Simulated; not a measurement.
# Sm2In4Rh2, a composed functional: a self-consistent calculation at fixed positions

Program: an electronic-structure code (development build), plane waves with its own PAW datasets. The cell is strained, with displaced atoms. It was generated, and needn't be a real material.

## Input

Lengths are in Å, energies in eV and positions fractional. Keys for the starting density, mixing and convergence are left out.

```yaml
crystal:
  lattice:
    - [4.499471, -0.106439, 0.130395]
    - [2.372343, -5.19366, 0.011529]
    - [-0.234628, -0.083834, -7.803076]
  atoms:
    - { symbol: Sm, position: [0.045356, 0.892197, 0.756101] }
    - { symbol: Sm, position: [0.94379, 0.127433, 0.238996] }
    - { symbol: In, position: [0.342036, 0.290119, 0.951817] }
    - { symbol: In, position: [0.645044, 0.687798, 0.443602] }
    - { symbol: In, position: [0.594842, 0.710323, 0.082262] }
    - { symbol: In, position: [0.349005, 0.261918, 0.532746] }
    - { symbol: Rh, position: [0.77708, 0.426927, 0.754862] }
    - { symbol: Rh, position: [0.167656, 0.554937, 0.250712] }
kpoints:
  mp_grid: { grid: [5, 4, 3], shift: [0.5, 0.5, 0.0] }
magnetization:
  spin_polarized: false
scf:
  occupations: { method: fermi_dirac }
  lower_state_search: "off"
hamiltonian:
  pseudopotentials: { kind: paw }
  xc:
    exchange: { pbe: { weight: 1.0, kappa: 1.112, mu: 0.261 } }
    correlation: { pbe: { weight: 1.0, beta: 0.0335 } }
basis:
  ecutwfc: 420
```

## Result

- Free energy: -52158.4943 eV per cell, -6519.8118 eV per atom (its zero depends on the PAW datasets)
- Energy extrapolated to zero smearing: -52157.9465 eV per cell
- Valence electrons: 118
- k-points at the start of the run: 30
- Spin: not polarised

Electrons near each atom are the smooth valence density's integral over a sphere (radii in Å: Sm 1.40, In 1.40, Rh 1.40). The spheres may overlap, only waves up to 11 Å⁻¹ are summed, and the values aren't ionic charges.

| Atom | Electrons |
|---|---|
| Sm 1 | 13.74 |
| Sm 2 | 13.78 |
| In 3 | 11.61 |
| In 4 | 11.63 |
| In 5 | 11.66 |
| In 6 | 11.59 |
| Rh 7 | 16.27 |
| Rh 8 | 16.43 |

Long-wave Fourier components of the smooth valence density, as its integral over the cell times exp(-iG·r), in electrons:

| h k l | d, Å | Re | Im |
|---|---|---|---|
| 0 0 1 | 7.792 | 0.86 | -4.00 |
| 0 1 0 | 5.135 | -18.2 | -3.46 |
| 0 1 1 | 4.334 | 8.21 | 2.95 |
| 0 1 -1 | 4.242 | -7.42 | -3.38 |
| 1 1 0 | 4.189 | 0.17 | -4.35 |
| 1 0 0 | 4.042 | 5.43 | -0.60 |
| 0 0 2 | 3.896 | -19.5 | -0.13 |
| 1 1 -1 | 3.763 | -2.34 | -5.84 |
| 1 0 -1 | 3.684 | 8.38 | -0.90 |
| 1 1 1 | 3.620 | 9.52 | 5.82 |
| 1 0 1 | 3.499 | -7.73 | -2.49 |
| 0 1 2 | 3.139 | 3.83 | -4.26 |
| 0 1 -2 | 3.069 | -0.07 | 0.18 |
| 1 1 -2 | 2.921 | -26.7 | 1.57 |

This state isn't known to be the ground state.
